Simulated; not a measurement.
# W2Al2B2, r2SCAN: a self-consistent calculation at fixed positions

Program: an electronic-structure code (development build), plane waves with its own PAW datasets. The cell is strained, with displaced atoms. It was generated, and needn't be a real material.

## Input

Lengths are in Å, energies in eV and positions fractional. Keys for the starting density, mixing and convergence are left out.

```yaml
crystal:
  lattice:
    - [3.257475, 0.001888, -0.001916]
    - [1.624636, -7.089874, -0.000491]
    - [0.001857, 0.000209, -3.156339]
  atoms:
    - { symbol: W, position: [0.905227, 0.166449, 0.720715] }
    - { symbol: W, position: [0.10515, 0.816111, 0.290018] }
    - { symbol: Al, position: [0.28755, 0.385913, 0.27995] }
    - { symbol: Al, position: [0.617849, 0.613683, 0.751218] }
    - { symbol: B, position: [0.423328, 0.079891, 0.232186] }
    - { symbol: B, position: [0.534444, 0.946779, 0.784087] }
kpoints:
  mp_grid: { grid: [6, 3, 6], shift: [0.5, 0.5, 0.5] }
magnetization:
  spin_polarized: false
scf:
  occupations: { method: fermi_dirac }
  lower_state_search: "off"
hamiltonian:
  pseudopotentials: { kind: paw }
  xc: r2scan
basis:
  ecutwfc: 500
```

## Result

- Free energy: -22189.4504 eV per cell, -3698.2417 eV per atom (its zero depends on the PAW datasets)
- Energy extrapolated to zero smearing: -22189.4248 eV per cell
- Valence electrons: 40
- k-points at the start of the run: 54
- Spin: not polarised

Electrons near each atom are the smooth valence density's integral over a sphere (radii in Å: W 1.40, Al 1.40, B 1.15). The spheres may overlap, only waves up to 11 Å⁻¹ are summed, and the values aren't ionic charges.

| Atom | Electrons |
|---|---|
| W 1 | 12.82 |
| W 2 | 12.66 |
| Al 3 | 2.46 |
| Al 4 | 2.52 |
| B 5 | 3.35 |
| B 6 | 3.31 |

Long-wave Fourier components of the smooth valence density, as its integral over the cell times exp(-iG·r), in electrons:

| h k l | d, Å | Re | Im |
|---|---|---|---|
| 0 1 0 | 7.091 | 12.4 | 0.23 |
| 0 2 0 | 3.545 | -7.75 | -1.54 |
| 1 0 0 | 3.176 | 9.24 | -1.03 |
| 1 1 0 | 3.174 | 10.8 | 0.05 |
| 0 0 1 | 3.156 | -3.07 | 0.11 |
| 0 1 -1 | 2.884 | -11.5 | -1.20 |
| 0 1 1 | 2.883 | 9.72 | 0.39 |
| 1 -1 0 | 2.684 | -3.15 | 0.04 |
| 1 2 0 | 2.681 | -1.67 | 0.24 |
| 0 3 0 | 2.364 | -9.52 | -1.85 |
| 0 2 -1 | 2.358 | -5.44 | -1.19 |
| 0 2 1 | 2.357 | 8.59 | 0.98 |
| 1 0 1 | 2.240 | -7.94 | 0.47 |
| 1 1 1 | 2.239 | 2.13 | 0.00 |

This state isn't known to be the ground state.
